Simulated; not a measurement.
# Se6Tl6B2, r2SCAN: a self-consistent calculation at fixed positions

Program: an electronic-structure code (development build), plane waves with its own PAW datasets. The cell is a known structure type with other elements put in, at an estimated volume, with no exact symmetry. It was generated, and needn't be a real material.

## Input

Lengths are in Å, energies in eV and positions fractional. Keys for the starting density, mixing and convergence are left out.

```yaml
crystal:
  lattice:
    - [5.66132186, -0.04706759, -0.02817924]
    - [-0.08385449, 9.9446783, -0.11490566]
    - [-1.01814872, -0.0702816, 6.81656594]
  atoms:
    - { symbol: Se, position: [0.680986, 0.243312, 0.407256] }
    - { symbol: Se, position: [0.339654, 0.762625, 0.555786] }
    - { symbol: Tl, position: [0.729621, 0.538791, 0.342812] }
    - { symbol: Tl, position: [0.251631, 0.036951, 0.653509] }
    - { symbol: Tl, position: [0.259631, 0.456234, 0.679033] }
    - { symbol: Tl, position: [0.703976, 0.951963, 0.324054] }
    - { symbol: B, position: [0.416862, 0.26901, 0.265538] }
    - { symbol: B, position: [0.582806, 0.748049, 0.753588] }
    - { symbol: Se, position: [0.202695, 0.104918, 0.169014] }
    - { symbol: Se, position: [0.737056, 0.56923, 0.819976] }
    - { symbol: Se, position: [0.74357, 0.913699, 0.860459] }
    - { symbol: Se, position: [0.254091, 0.419855, 0.193113] }
    - { symbol: Tl, position: [0.821911, 0.237025, 0.958742] }
    - { symbol: Tl, position: [0.228226, 0.740758, 0.038142] }
kpoints:
  mp_grid: { grid: [3, 2, 3], shift: [0.0, 0.0, 0.5] }
magnetization:
  spin_polarized: false
scf:
  occupations: { method: methfessel_paxton, width: 0.0518 }
  lower_state_search: "off"
hamiltonian:
  pseudopotentials: { kind: paw }
  xc: r2scan
basis:
  ecutwfc: 500
```

## Result

- Free energy: -101936.9015 eV per cell, -7281.2073 eV per atom (its zero depends on the PAW datasets)
- Energy extrapolated to zero smearing: -101936.9015 eV per cell
- Valence electrons: 180
- k-points at the start of the run: 10
- Spin: not polarised

Electrons near each atom are the smooth valence density's integral over a sphere (radii in Å: Se 1.40, Tl 1.40, B 1.15). The spheres may overlap, only waves up to 11 Å⁻¹ are summed, and the values aren't ionic charges.

| Atom | Electrons |
|---|---|
| Se 1 | 15.50 |
| Se 2 | 15.35 |
| Tl 3 | 11.19 |
| Tl 4 | 11.18 |
| Tl 5 | 11.17 |
| Tl 6 | 11.18 |
| B 7 | 3.63 |
| B 8 | 3.21 |
| Se 9 | 15.14 |
| Se 10 | 15.10 |
| Se 11 | 15.17 |
| Se 12 | 15.34 |
| Tl 13 | 11.21 |
| Tl 14 | 11.13 |

Long-wave Fourier components of the smooth valence density, as its integral over the cell times exp(-iG·r), in electrons:

| h k l | d, Å | Re | Im |
|---|---|---|---|
| 0 1 0 | 9.942 | -0.37 | -2.01 |
| 0 0 1 | 6.810 | 1.00 | -4.90 |
| 0 1 -1 | 5.680 | 29.5 | 0.21 |
| 1 0 0 | 5.594 | -14.5 | 0.04 |
| 0 1 1 | 5.559 | -25.8 | -1.67 |
| 0 2 0 | 4.971 | 9.35 | 0.37 |
| 1 -1 0 | 4.918 | -0.07 | 9.85 |
| 1 1 0 | 4.834 | 5.44 | -7.12 |
| 1 0 -1 | 4.689 | 29.6 | 3.54 |
| 1 -1 -1 | 4.242 | 17.6 | 7.86 |
| 1 1 -1 | 4.239 | -20.3 | 4.29 |
| 0 2 -1 | 4.060 | 2.57 | -7.86 |
| 1 0 1 | 4.031 | 9.12 | 2.80 |
| 0 2 1 | 3.971 | 0.49 | 3.27 |

This state isn't known to be the ground state.
